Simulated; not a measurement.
# Be3Ho, r2SCAN: a self-consistent calculation at fixed positions

Program: an electronic-structure code (development build), plane waves with its own PAW datasets. The cell is a known structure type with other elements put in, at an estimated volume. It was generated, and needn't be a real material.

## Input

Lengths are in Å, energies in eV and positions fractional. Keys for the starting density, mixing and convergence are left out.

```yaml
crystal:
  lattice:
    - [3.615137, 0.0, 0.0]
    - [0.0, 3.615137, 0.0]
    - [0.0, 0.0, 3.615137]
  atoms:
    - { symbol: Be, position: [0.0, 0.5, 0.5] }
    - { symbol: Be, position: [0.5, 0.0, 0.5] }
    - { symbol: Be, position: [0.5, 0.5, 0.0] }
    - { symbol: Ho, position: [0.0, 0.0, 0.0] }
kpoints:
  mp_grid: { grid: [5, 5, 5], shift: [0.0, 0.0, 0.0] }
magnetization:
  spin_polarized: false
scf:
  occupations: { method: fermi_dirac }
  lower_state_search: standard
hamiltonian:
  pseudopotentials: { kind: paw }
  xc: r2scan
basis:
  ecutwfc: 500
```

## Result

- Free energy: -11604.7367 eV per cell, -2901.1842 eV per atom (its zero depends on the PAW datasets)
- Energy extrapolated to zero smearing: -11604.5630 eV per cell
- Valence electrons: 27
- k-points at the start of the run: 63 (the crystal's symmetry wasn't imposed)
- Spin: not polarised

Electrons near each atom are the smooth valence density's integral over a sphere (radii in Å: Be 1.31, Ho 1.40). The spheres may overlap, only waves up to 11 Å⁻¹ are summed, and the values aren't ionic charges.

| Atom | Electrons |
|---|---|
| Be 1 | 2.02 |
| Be 2 | 2.02 |
| Be 3 | 2.02 |
| Ho 4 | 19.44 |

Long-wave Fourier components of the smooth valence density, as its integral over the cell times exp(-iG·r), in electrons:

| h k l | d, Å | Re | Im |
|---|---|---|---|
| 0 0 1 | 3.615 | 14.4 | 0.00 |
| 0 1 0 | 3.615 | 14.4 | 0.00 |
| 1 0 0 | 3.615 | 14.4 | 0.00 |
| 0 1 1 | 2.556 | 11.6 | 0.00 |
| 0 1 -1 | 2.556 | 11.6 | 0.00 |
| 1 0 1 | 2.556 | 11.6 | 0.00 |
| 1 0 -1 | 2.556 | 11.6 | 0.00 |
| 1 1 0 | 2.556 | 11.6 | 0.00 |
| 1 -1 0 | 2.556 | 11.6 | 0.00 |
| 1 1 1 | 2.087 | 9.86 | 0.00 |
| 1 1 -1 | 2.087 | 9.84 | 0.00 |
| 1 -1 1 | 2.087 | 9.84 | 0.00 |
| 1 -1 -1 | 2.087 | 9.84 | 0.00 |
| 0 0 2 | 1.808 | 8.07 | 0.00 |

This state isn't known to be the ground state.
